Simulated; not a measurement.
# Tb2O4, r2SCAN +U: a self-consistent calculation at fixed positions

Program: an electronic-structure code (development build), plane waves with its own PAW datasets. The cell is a known structure type with other elements put in, at an estimated volume. It was generated, and needn't be a real material.

## Input

Lengths are in Å, energies in eV and positions fractional. Keys for the starting density, mixing and convergence are left out.

```yaml
crystal:
  lattice:
    - [2.52019798, 2.52019798, 0.0]
    - [-2.52019798, 2.52019798, 0.0]
    - [0.0, 0.0, 5.04039597]
  atoms:
    - { symbol: Tb, position: [0.0, 0.0, 0.0], spin: 6.0 }
    - { symbol: Tb, position: [0.5, 0.5, 0.5], spin: -6.0 }
    - { symbol: O, position: [0.5, 0.0, 0.25] }
    - { symbol: O, position: [0.0, 0.5, 0.75] }
    - { symbol: O, position: [0.5, 0.0, 0.75] }
    - { symbol: O, position: [0.0, 0.5, 0.25] }
kpoints:
  mp_grid: { grid: [5, 5, 4], shift: [0.0, 0.0, 0.5] }
magnetization:
  spin_polarized: true
scf:
  occupations: { method: fermi_dirac }
hamiltonian:
  pseudopotentials: { kind: paw }
  xc: r2scan
  hubbard:
    sites: [{ species: Tb, l: f, u_eff: 6.47 }]
    projectors: all-electron-ortho-atomic
basis:
  ecutwfc: 500
```

## Result

- Free energy: -22193.7004 eV per cell, -3698.9501 eV per atom (its zero depends on the PAW datasets)
- Energy extrapolated to zero smearing: -22193.7003 eV per cell
- Valence electrons: 62
- k-points at the start of the run: 12
- Spin: collinear
- Total spin moment of the cell: about 0.0 μB

Electrons near each atom are the smooth valence density's integral over a sphere (radii in Å: Tb 1.40, O 0.95). The spheres may overlap, only waves up to 11 Å⁻¹ are summed, and the values aren't ionic charges. The spin moments are the program's own, from other spheres that don't overlap.

| Atom | Electrons | Spin moment, μB |
|---|---|---|
| Tb 1 | 17.09 | 6.65 |
| Tb 2 | 17.09 | -6.65 |
| O 3 | 5.89 | 0.00 |
| O 4 | 5.89 | 0.00 |
| O 5 | 5.89 | 0.00 |
| O 6 | 5.89 | 0.00 |

Long-wave Fourier components of the smooth valence density, as its integral over the cell times exp(-iG·r), in electrons:

| h k l | d, Å | Re | Im |
|---|---|---|---|
| 0 1 1 | 2.910 | 22.1 | 0.00 |
| 0 1 -1 | 2.910 | 22.1 | 0.00 |
| 1 0 1 | 2.910 | 22.1 | 0.00 |
| 1 0 -1 | 2.910 | 22.1 | 0.00 |
| 0 0 2 | 2.520 | 3.19 | 0.00 |
| 1 1 0 | 2.520 | 3.19 | 0.00 |
| 1 -1 0 | 2.520 | 3.19 | 0.00 |
| 1 1 2 | 1.782 | 22.7 | 0.00 |
| 1 1 -2 | 1.782 | 22.7 | 0.00 |
| 1 -1 2 | 1.782 | 22.7 | 0.00 |
| 1 -1 -2 | 1.782 | 22.7 | 0.00 |
| 0 2 0 | 1.782 | 22.7 | 0.00 |
| 2 0 0 | 1.782 | 22.7 | 0.00 |
| 0 1 3 | 1.520 | 9.05 | 0.00 |

This state isn't known to be the ground state. An open f shell has many self-consistent states, and a run often ends in a higher one.
